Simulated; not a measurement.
# CeSbNi, a composed functional: a self-consistent calculation at fixed positions

Program: an electronic-structure code (development build), plane waves with its own PAW datasets. The cell is a known structure type with other elements put in, at an estimated volume. It was generated, and needn't be a real material.

## Input

Lengths are in Å, energies in eV and positions fractional. Keys for the starting density, mixing and convergence are left out.

```yaml
crystal:
  lattice:
    - [0.0, 3.178239, 3.178239]
    - [3.178239, 0.0, 3.178239]
    - [3.178239, 3.178239, 0.0]
  atoms:
    - { symbol: Ce, position: [0.5, 0.5, 0.5], spin: 1.0 }
    - { symbol: Sb, position: [0.0, 0.0, 0.0] }
    - { symbol: Ni, position: [0.25, 0.25, 0.25], spin: 2.0 }
kpoints:
  mp_grid: { grid: [5, 5, 5], shift: [0, 0, 0] }
magnetization:
  spin_polarized: true
scf:
  occupations: { method: gaussian, width: 0.0801 }
hamiltonian:
  pseudopotentials: { kind: paw }
  xc: { preset: r2scan0, exx: 0.311 }
basis:
  ecutwfc: 500
```

## Result

- Free energy: -18932.4515 eV per cell, -6310.8172 eV per atom (its zero depends on the PAW datasets)
- Energy extrapolated to zero smearing: -18932.4515 eV per cell
- Valence electrons: 45
- k-points at the start of the run: 10
- Spin: collinear
- Total spin moment of the cell: about 1.0 μB

Electrons near each atom are the smooth valence density's integral over a sphere (radii in Å: Ce 1.40, Sb 1.40, Ni 1.38). The spheres may overlap, only waves up to 11 Å⁻¹ are summed, and the values aren't ionic charges. The spin moments are the program's own, from other spheres that don't overlap.

| Atom | Electrons | Spin moment, μB |
|---|---|---|
| Ce 1 | 9.45 | 0.99 |
| Sb 2 | 13.34 | -0.02 |
| Ni 3 | 17.94 | -0.08 |

Long-wave Fourier components of the smooth valence density, as the integral over the cell of the density times exp(-iG·r), in electrons:

| h k l | d, Å | Re | Im |
|---|---|---|---|
| 0 0 1 | 3.670 | 4.24 | -15.0 |
| 0 1 0 | 3.670 | 4.24 | -15.0 |
| 1 0 0 | 3.670 | 4.24 | -15.0 |
| 1 1 1 | 3.670 | 4.24 | 15.0 |
| 0 1 1 | 3.178 | 0.24 | 0.00 |
| 1 0 1 | 3.178 | 0.24 | 0.00 |
| 1 1 0 | 3.178 | 0.24 | 0.00 |
| 0 1 -1 | 2.247 | 20.6 | 0.00 |
| 1 0 -1 | 2.247 | 20.6 | 0.00 |
| 1 1 2 | 2.247 | 20.6 | 0.00 |
| 1 2 1 | 2.247 | 20.6 | 0.00 |
| 1 -1 0 | 2.247 | 20.6 | 0.00 |
| 2 1 1 | 2.247 | 20.6 | 0.00 |
| 0 1 2 | 1.917 | 4.27 | 10.1 |

This state isn't known to be the ground state. A hybrid can settle in a wrong state on a partly filled d or f shell, so these values are doubtful.
